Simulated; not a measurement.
# Nd2Ti2S2O5, a composed functional: a self-consistent calculation at fixed positions

Program: an electronic-structure code (development build), plane waves with its own PAW datasets. The cell is disordered. It was generated, and needn't be a real material.

## Input

Lengths are in Å, energies in eV and positions fractional. Keys for the starting density, mixing and convergence are left out.

```yaml
crystal:
  lattice:
    - [5.061752, -0.840738, -0.12581]
    - [1.17122, 5.717786, 0.80097]
    - [1.029126, 1.116565, 6.624787]
  atoms:
    - { symbol: Nd, position: [0.179646, 0.678793, 0.148693] }
    - { symbol: Nd, position: [0.117068, 0.073959, 0.458511] }
    - { symbol: Ti, position: [0.058011, 0.509667, 0.748036] }
    - { symbol: Ti, position: [0.636666, 0.732762, 0.436037] }
    - { symbol: S, position: [0.606069, 0.277343, 0.797472] }
    - { symbol: S, position: [0.698535, 0.877436, 0.965517] }
    - { symbol: O, position: [0.591659, 0.308748, 0.485665] }
    - { symbol: O, position: [0.424969, 0.876822, 0.764572] }
    - { symbol: O, position: [0.455897, 0.241927, 0.101346] }
    - { symbol: O, position: [0.798621, 0.153264, 0.129689] }
    - { symbol: O, position: [0.244394, 0.11327, 0.865778] }
kpoints:
  mp_grid: { grid: [4, 3, 3], shift: [0.5, 0.0, 0.5] }
magnetization:
  spin_polarized: false
scf:
  occupations: { method: fermi_dirac }
  lower_state_search: "off"
hamiltonian:
  pseudopotentials: { kind: paw }
  xc: { exchange: b88, correlation: pbe }
basis:
  ecutwfc: 420
```

## Result

- Free energy: -24366.0319 eV per cell, -2215.0938 eV per atom (its zero depends on the PAW datasets)
- Energy extrapolated to zero smearing: -24365.3455 eV per cell
- Valence electrons: 94
- k-points at the start of the run: 18
- Spin: not polarised

Electrons near each atom are the smooth valence density's integral over a sphere (radii in Å: Nd 1.40, Ti 1.40, S 1.32, O 0.95). The spheres may overlap, only waves up to 11 Å⁻¹ are summed, and the values aren't ionic charges.

| Atom | Electrons |
|---|---|
| Nd 1 | 11.49 |
| Nd 2 | 11.43 |
| Ti 3 | 10.47 |
| Ti 4 | 10.49 |
| S 5 | 5.26 |
| S 6 | 5.25 |
| O 7 | 5.43 |
| O 8 | 5.45 |
| O 9 | 5.40 |
| O 10 | 5.37 |
| O 11 | 5.45 |

Long-wave Fourier components of the smooth valence density, as the integral over the cell of the density times exp(-iG·r), in electrons:

| h k l | d, Å | Re | Im |
|---|---|---|---|
| 0 0 1 | 6.407 | -0.69 | 1.85 |
| 0 1 0 | 5.577 | 5.93 | -0.65 |
| 1 0 0 | 5.108 | -2.84 | -6.59 |
| 0 1 1 | 5.092 | 4.80 | -5.08 |
| 1 0 1 | 4.187 | 3.89 | -4.63 |
| 1 0 -1 | 3.825 | -3.78 | -5.74 |
| 1 1 0 | 3.771 | -3.07 | 0.33 |
| 1 -1 0 | 3.763 | -5.72 | -2.86 |
| 1 1 1 | 3.751 | 5.59 | 2.41 |
| 0 1 -1 | 3.665 | -2.18 | 0.38 |
| 1 -1 -1 | 3.477 | -16.5 | 8.89 |
| 0 1 2 | 3.267 | 8.58 | 3.57 |
| 0 0 2 | 3.203 | 2.79 | 1.97 |
| 1 -1 1 | 3.053 | -11.9 | -6.04 |

This state isn't known to be the ground state. Spin polarisation was switched off, and a magnetic state may lie much lower.
